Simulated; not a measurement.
# HgN2Rb2, PBE: a self-consistent calculation at fixed positions

Program: an electronic-structure code (development build), plane waves with its own PAW datasets. The cell is a known structure type with other elements put in, at an estimated volume. It was generated, and needn't be a real material.

## Input

Lengths are in Å, energies in eV and positions fractional. Keys for the starting density, mixing and convergence are left out.

```yaml
crystal:
  lattice:
    - [0.0, 4.175461, 0.0]
    - [4.175461, 0.0, 0.0]
    - [2.08773, 2.08773, -7.182216]
  atoms:
    - { symbol: Hg, position: [0.0, 0.0, 0.0] }
    - { symbol: "N", position: [0.1387, 0.1387, 0.7226] }
    - { symbol: "N", position: [0.8613, 0.8613, 0.2774] }
    - { symbol: Rb, position: [0.333, 0.333, 0.334] }
    - { symbol: Rb, position: [0.667, 0.667, 0.666] }
kpoints:
  mp_grid: { grid: [5, 5, 3], shift: [0.5, 0.5, 0.5] }
magnetization:
  spin_polarized: false
scf:
  occupations: { method: gaussian, width: 0.0566 }
  lower_state_search: "off"
hamiltonian:
  pseudopotentials: { kind: paw }
  xc: pbe
basis:
  ecutwfc: 420
```

## Result

- Free energy: -21112.4592 eV per cell, -4222.4918 eV per atom (its zero depends on the PAW datasets)
- Energy extrapolated to zero smearing: -21112.4559 eV per cell
- Valence electrons: 48
- k-points at the start of the run: 24
- Spin: not polarised

Electrons near each atom are the smooth valence density's integral over a sphere (radii in Å: Hg 1.40, N 1.02, Rb 1.40). The spheres may overlap, only waves up to 11 Å⁻¹ are summed, and the values aren't ionic charges.

| Atom | Electrons |
|---|---|
| Hg 1 | 18.91 |
| N 2 | 4.58 |
| N 3 | 4.58 |
| Rb 4 | 7.50 |
| Rb 5 | 7.50 |

Long-wave Fourier components of the smooth valence density, as its integral over the cell times exp(-iG·r), in electrons:

| h k l | d, Å | Re | Im |
|---|---|---|---|
| 0 0 1 | 7.182 | 8.83 | 0.00 |
| 0 1 0 | 4.010 | 14.8 | 0.00 |
| 1 0 0 | 4.010 | 14.8 | 0.00 |
| 0 1 1 | 4.010 | 14.8 | 0.00 |
| 1 0 1 | 4.010 | 14.8 | 0.00 |
| 0 0 2 | 3.591 | 1.64 | 0.00 |
| 0 1 2 | 3.147 | 15.6 | 0.00 |
| 1 0 2 | 3.147 | 15.6 | 0.00 |
| 0 1 -1 | 3.147 | 15.6 | 0.00 |
| 1 0 -1 | 3.147 | 15.6 | 0.00 |
| 1 1 1 | 2.953 | 27.1 | 0.00 |
| 1 -1 0 | 2.953 | 27.1 | 0.00 |
| 1 1 0 | 2.731 | 6.57 | 0.00 |
| 1 1 2 | 2.731 | 6.57 | 0.00 |

This state isn't known to be the ground state.
